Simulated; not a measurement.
# F6CaCr, PBEsol: a self-consistent calculation at fixed positions

Program: an electronic-structure code (development build), plane waves with its own PAW datasets. The cell is a known structure type with other elements put in, at an estimated volume. It was generated, and needn't be a real material.

## Input

Lengths are in Å, energies in eV and positions fractional. Keys for the starting density, mixing and convergence are left out.

```yaml
crystal:
  lattice:
    - [0.0, 4.059981, 4.059981]
    - [4.059981, 0.0, 4.059981]
    - [4.059981, 4.059981, 0.0]
  atoms:
    - { symbol: F, position: [0.75, 0.25, 0.25] }
    - { symbol: F, position: [0.25, 0.75, 0.25] }
    - { symbol: F, position: [0.25, 0.75, 0.75] }
    - { symbol: F, position: [0.75, 0.25, 0.75] }
    - { symbol: F, position: [0.25, 0.25, 0.75] }
    - { symbol: F, position: [0.75, 0.75, 0.25] }
    - { symbol: Ca, position: [0.5, 0.5, 0.5] }
    - { symbol: Cr, position: [0.0, 0.0, 0.0] }
kpoints:
  mp_grid: { grid: [4, 4, 4], shift: [0.0, 0.0, 0.0] }
magnetization:
  spin_polarized: false
scf:
  occupations: { method: fermi_dirac }
  lower_state_search: "off"
hamiltonian:
  pseudopotentials: { kind: paw }
  xc: pbesol
basis:
  ecutwfc: 420
```

## Result

- Free energy: -9949.1775 eV per cell, -1243.6472 eV per atom (its zero depends on the PAW datasets)
- Energy extrapolated to zero smearing: -9948.9983 eV per cell
- Valence electrons: 66
- k-points at the start of the run: 8
- Spin: not polarised

Electrons near each atom are the smooth valence density's integral over a sphere (radii in Å: F 0.96, Ca 1.40, Cr 1.40). The spheres may overlap, only waves up to 11 Å⁻¹ are summed, and the values aren't ionic charges.

| Atom | Electrons |
|---|---|
| F 1 | 6.66 |
| F 2 | 6.66 |
| F 3 | 6.66 |
| F 4 | 6.66 |
| F 5 | 6.66 |
| F 6 | 6.66 |
| Ca 7 | 9.39 |
| Cr 8 | 13.22 |

Long-wave Fourier components of the smooth valence density, as the integral over the cell of the density times exp(-iG·r), in electrons:

| h k l | d, Å | Re | Im |
|---|---|---|---|
| 0 0 1 | 4.688 | 3.71 | 0.00 |
| 0 1 0 | 4.688 | 3.71 | 0.00 |
| 1 0 0 | 4.688 | 3.71 | 0.00 |
| 1 1 1 | 4.688 | 3.71 | 0.00 |
| 0 1 1 | 4.060 | 29.8 | 0.00 |
| 1 0 1 | 4.060 | 29.8 | 0.00 |
| 1 1 0 | 4.060 | 29.8 | 0.00 |
| 0 1 -1 | 2.871 | 3.63 | 0.00 |
| 1 0 -1 | 2.871 | 3.63 | 0.00 |
| 1 1 2 | 2.871 | 3.63 | 0.00 |
| 1 -1 0 | 2.871 | 3.63 | 0.00 |
| 1 2 1 | 2.871 | 3.63 | 0.00 |
| 2 1 1 | 2.871 | 3.63 | 0.00 |
| 0 1 2 | 2.448 | 3.16 | 0.00 |

This state isn't known to be the ground state. Spin polarisation was switched off, and a magnetic state may lie much lower.
